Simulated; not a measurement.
# GaP, a composed functional: a self-consistent calculation at fixed positions

Program: an electronic-structure code (development build), plane waves with its own PAW datasets. The cell is a known structure type with other elements put in, at an estimated volume. It was generated, and needn't be a real material.

## Input

Lengths are in Å, energies in eV and positions fractional. Keys for the starting density, mixing and convergence are left out.

```yaml
crystal:
  lattice:
    - [0.0, 2.740723, 2.740723]
    - [2.740723, 0.0, 2.740723]
    - [2.740723, 2.740723, 0.0]
  atoms:
    - { symbol: Ga, position: [0.0, 0.0, 0.0] }
    - { symbol: P, position: [0.25, 0.25, 0.25] }
kpoints:
  mp_grid: { grid: [6, 6, 6], shift: [0.0, 0.0, 0.0] }
magnetization:
  spin_polarized: false
scf:
  occupations: { method: fermi_dirac, width: 0.0168 }
  lower_state_search: "off"
hamiltonian:
  pseudopotentials: { kind: paw }
  xc: { exchange: r2scan, correlation: pbe }
basis:
  ecutwfc: 500
```

## Result

- Free energy: -4550.0902 eV per cell, -2275.0451 eV per atom (its zero depends on the PAW datasets)
- Energy extrapolated to zero smearing: -4550.0902 eV per cell
- Valence electrons: 18
- k-points at the start of the run: 16
- Spin: not polarised

Electrons near each atom are the smooth valence density's integral over a sphere (radii in Å: Ga 1.40, P 1.39). The spheres may overlap, only waves up to 11 Å⁻¹ are summed, and the values aren't ionic charges.

| Atom | Electrons |
|---|---|
| Ga 1 | 12.27 |
| P 2 | 4.69 |

Long-wave Fourier components of the smooth valence density, as its integral over the cell times exp(-iG·r), in electrons:

| h k l | d, Å | Re | Im |
|---|---|---|---|
| 0 0 1 | 3.165 | 9.33 | -2.05 |
| 0 1 0 | 3.165 | 9.33 | -2.05 |
| 1 0 0 | 3.165 | 9.33 | -2.05 |
| 1 1 1 | 3.165 | 9.33 | 2.05 |
| 0 1 1 | 2.741 | 7.18 | 0.00 |
| 1 0 1 | 2.741 | 7.18 | 0.00 |
| 1 1 0 | 2.741 | 7.18 | 0.00 |
| 0 1 -1 | 1.938 | 6.97 | 0.00 |
| 1 0 -1 | 1.938 | 6.97 | 0.00 |
| 1 1 2 | 1.938 | 6.97 | 0.00 |
| 1 2 1 | 1.938 | 6.97 | 0.00 |
| 1 -1 0 | 1.938 | 6.97 | 0.00 |
| 2 1 1 | 1.938 | 6.97 | 0.00 |
| 0 1 2 | 1.653 | 5.86 | -0.17 |

This state isn't known to be the ground state.
